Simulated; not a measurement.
# Au2SrHf2, PBE: a self-consistent calculation at fixed positions

Program: an electronic-structure code (development build), plane waves with its own PAW datasets. The cell is a known structure type with other elements put in, at an estimated volume. It was generated, and needn't be a real material.

## Input

Lengths are in Å, energies in eV and positions fractional. Keys for the starting density, mixing and convergence are left out.

```yaml
crystal:
  lattice:
    - [0.0, 4.525125, 0.0]
    - [4.525125, 0.0, 0.0]
    - [2.262562, 2.262562, -5.249973]
  atoms:
    - { symbol: Au, position: [0.75, 0.25, 0.5] }
    - { symbol: Au, position: [0.25, 0.75, 0.5] }
    - { symbol: Sr, position: [0.0, 0.0, 0.0] }
    - { symbol: Hf, position: [0.363, 0.363, 0.274] }
    - { symbol: Hf, position: [0.637, 0.637, 0.726] }
kpoints:
  mp_grid: { grid: [4, 4, 4], shift: [0.0, 0.0, 0.5] }
magnetization:
  spin_polarized: false
scf:
  occupations: { method: fermi_dirac }
  lower_state_search: "off"
hamiltonian:
  pseudopotentials: { kind: paw }
  xc: pbe
basis:
  ecutwfc: 420
```

## Result

- Free energy: -61284.2415 eV per cell, -12256.8483 eV per atom (its zero depends on the PAW datasets)
- Energy extrapolated to zero smearing: -61284.1752 eV per cell
- Valence electrons: 100
- k-points at the start of the run: 11
- Spin: not polarised

Electrons near each atom are the smooth valence density's integral over a sphere (radii in Å: Au 1.40, Sr 1.40, Hf 1.40). The spheres may overlap, only waves up to 11 Å⁻¹ are summed, and the values aren't ionic charges.

| Atom | Electrons |
|---|---|
| Au 1 | 18.30 |
| Au 2 | 18.30 |
| Sr 3 | 8.11 |
| Hf 4 | 24.36 |
| Hf 5 | 24.36 |

Long-wave Fourier components of the smooth valence density, as its integral over the cell times exp(-iG·r), in electrons:

| h k l | d, Å | Re | Im |
|---|---|---|---|
| 0 0 1 | 5.250 | -31.3 | 0.00 |
| 0 1 0 | 4.156 | -20.6 | 0.00 |
| 0 1 1 | 4.156 | -20.6 | 0.00 |
| 1 0 0 | 4.156 | -20.6 | 0.00 |
| 1 0 1 | 4.156 | -20.6 | 0.00 |
| 1 1 1 | 3.200 | 16.5 | 0.00 |
| 1 -1 0 | 3.200 | 16.5 | 0.00 |
| 0 1 2 | 2.768 | 32.0 | 0.00 |
| 0 1 -1 | 2.768 | 32.0 | 0.00 |
| 1 0 2 | 2.768 | 32.0 | 0.00 |
| 1 0 -1 | 2.768 | 32.0 | 0.00 |
| 1 1 0 | 2.732 | 20.5 | 0.00 |
| 1 1 2 | 2.732 | 20.5 | 0.00 |
| 1 -1 1 | 2.732 | 20.5 | 0.00 |

This state isn't known to be the ground state.
